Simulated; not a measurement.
# Ga8Ho4Er2, r2SCAN: a self-consistent calculation at fixed positions

Program: an electronic-structure code (development build), plane waves with its own PAW datasets. The cell is disordered. It was generated, and needn't be a real material.

## Input

Lengths are in Å, energies in eV and positions fractional. Keys for the starting density, mixing and convergence are left out.

```yaml
crystal:
  lattice:
    - [8.585124, 0.023398, -1.442002]
    - [0.734031, 5.487046, -0.78222]
    - [-0.641749, -0.102901, 6.979054]
  atoms:
    - { symbol: Ga, position: [0.16485, 0.44165, 0.206482] }
    - { symbol: Ga, position: [0.589096, 0.3623, 0.173915] }
    - { symbol: Ga, position: [0.173306, 0.919081, 0.25495] }
    - { symbol: Ga, position: [0.212181, 0.421219, 0.565498] }
    - { symbol: Ga, position: [0.314921, 0.851756, 0.790333] }
    - { symbol: Ga, position: [0.737932, 0.908453, 0.575726] }
    - { symbol: Ga, position: [0.332874, 0.595179, 0.043188] }
    - { symbol: Ga, position: [0.402801, 0.161965, 0.323015] }
    - { symbol: Ho, position: [0.017647, 0.156615, 0.717648] }
    - { symbol: Ho, position: [0.516746, 0.222649, 0.758285] }
    - { symbol: Ho, position: [0.930605, 0.717749, 0.929898] }
    - { symbol: Ho, position: [0.8906, 0.509381, 0.362704] }
    - { symbol: Er, position: [0.604021, 0.847469, 0.097052] }
    - { symbol: Er, position: [0.458258, 0.66086, 0.471045] }
kpoints:
  mp_grid: { grid: [2, 4, 3], shift: [0.0, 0.5, 0.0] }
magnetization:
  spin_polarized: false
scf:
  occupations: { method: fermi_dirac }
  lower_state_search: standard
hamiltonian:
  pseudopotentials: { kind: paw }
  xc: r2scan
basis:
  ecutwfc: 500
```

## Result

- Free energy: -99828.1636 eV per cell, -7130.5831 eV per atom (its zero depends on the PAW datasets)
- Energy extrapolated to zero smearing: -99827.0401 eV per cell
- Valence electrons: 232
- k-points at the start of the run: 12
- Spin: not polarised

Electrons near each atom are the smooth valence density's integral over a sphere (radii in Å: Ga 1.40, Ho 1.40, Er 1.40). The spheres may overlap, only waves up to 11 Å⁻¹ are summed, and the values aren't ionic charges.

| Atom | Electrons |
|---|---|
| Ga 1 | 12.40 |
| Ga 2 | 12.37 |
| Ga 3 | 12.10 |
| Ga 4 | 12.24 |
| Ga 5 | 12.20 |
| Ga 6 | 12.15 |
| Ga 7 | 12.38 |
| Ga 8 | 12.31 |
| Ho 9 | 18.91 |
| Ho 10 | 19.00 |
| Ho 11 | 18.92 |
| Ho 12 | 18.97 |
| Er 13 | 20.10 |
| Er 14 | 20.13 |

Long-wave Fourier components of the smooth valence density, as its integral over the cell times exp(-iG·r), in electrons:

| h k l | d, Å | Re | Im |
|---|---|---|---|
| 1 0 0 | 8.358 | -21.0 | -15.9 |
| 0 0 1 | 6.718 | -5.38 | -10.1 |
| 1 0 -1 | 5.967 | 1.74 | -6.60 |
| 0 1 0 | 5.475 | -12.9 | 17.1 |
| 1 1 0 | 4.851 | -19.2 | 8.62 |
| 1 0 1 | 4.721 | -2.60 | 16.5 |
| 0 1 -1 | 4.548 | -4.80 | -9.97 |
| 1 1 -1 | 4.513 | 11.7 | 3.33 |
| 1 -1 0 | 4.349 | 0.26 | 10.4 |
| 2 0 0 | 4.179 | 29.4 | 6.11 |
| 2 0 -1 | 3.996 | 18.1 | -31.9 |
| 0 1 1 | 3.994 | 20.6 | 47.2 |
| 1 -1 -1 | 3.681 | 1.68 | -25.0 |
| 1 -1 1 | 3.622 | -13.5 | -8.43 |

This state isn't known to be the ground state.
